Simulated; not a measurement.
# GaNi2Hf, ωPBEh: a self-consistent calculation at fixed positions

Program: an electronic-structure code (development build), plane waves with its own PAW datasets. The cell matches entry 1523077 of the Crystallography Open Database, at 1.021 times its volume per atom.

## Input

Lengths are in Å, energies in eV and positions fractional. Keys for the starting density, mixing and convergence are left out.

```yaml
crystal:
  lattice:
    - [0.0, 3.043764, 3.043764]
    - [3.043764, 0.0, 3.043764]
    - [3.043764, 3.043764, 0.0]
  atoms:
    - { symbol: Ga, position: [0.0, 0.0, 0.0] }
    - { symbol: Ni, position: [0.25, 0.25, 0.25] }
    - { symbol: Ni, position: [0.75, 0.75, 0.75] }
    - { symbol: Hf, position: [0.5, 0.5, 0.5] }
kpoints:
  mp_grid: { grid: [3, 3, 3], shift: [0, 0, 0] }
magnetization:
  spin_polarized: false
scf:
  occupations: { method: fermi_dirac }
hamiltonian:
  pseudopotentials: { kind: paw }
  xc: wpbeh
basis:
  ecutwfc: 420
```

## Result

The hybrid ran on the mesh above. Its free energy and density were then corrected to a 5×5×5 mesh, by adding the change that a PBE run showed between the two meshes.

- Free energy: -31174.2585 eV per cell, -7793.5646 eV per atom (its zero depends on the PAW datasets)
- Valence electrons: 75
- k-points at the start of the run: 4
- Spin: not polarised

Electrons near each atom are the smooth valence density's integral over a sphere (radii in Å: Ga 1.40, Ni 1.38, Hf 1.40). The spheres may overlap, only waves up to 11 Å⁻¹ are summed, and the values aren't ionic charges.

| Atom | Electrons |
|---|---|
| Ga 1 | 12.27 |
| Ni 2 | 17.92 |
| Ni 3 | 17.92 |
| Hf 4 | 24.11 |

Long-wave Fourier components of the smooth valence density, as its integral over the cell times exp(-iG·r), in electrons:

| h k l | d, Å | Re | Im |
|---|---|---|---|
| 0 0 1 | 3.515 | -9.19 | 0.00 |
| 0 1 0 | 3.515 | -9.19 | 0.00 |
| 1 0 0 | 3.515 | -9.19 | 0.00 |
| 1 1 1 | 3.515 | -9.19 | 0.00 |
| 0 1 1 | 3.044 | -0.94 | 0.00 |
| 1 0 1 | 3.044 | -0.94 | 0.00 |
| 1 1 0 | 3.044 | -0.94 | 0.00 |
| 0 1 -1 | 2.152 | 42.7 | 0.00 |
| 1 0 -1 | 2.152 | 42.7 | 0.00 |
| 1 1 2 | 2.152 | 42.7 | 0.00 |
| 1 2 1 | 2.152 | 42.7 | 0.00 |
| 1 -1 0 | 2.152 | 42.7 | 0.00 |
| 2 1 1 | 2.152 | 42.7 | 0.00 |
| 0 1 2 | 1.835 | -4.41 | 0.00 |

This state isn't known to be the ground state.
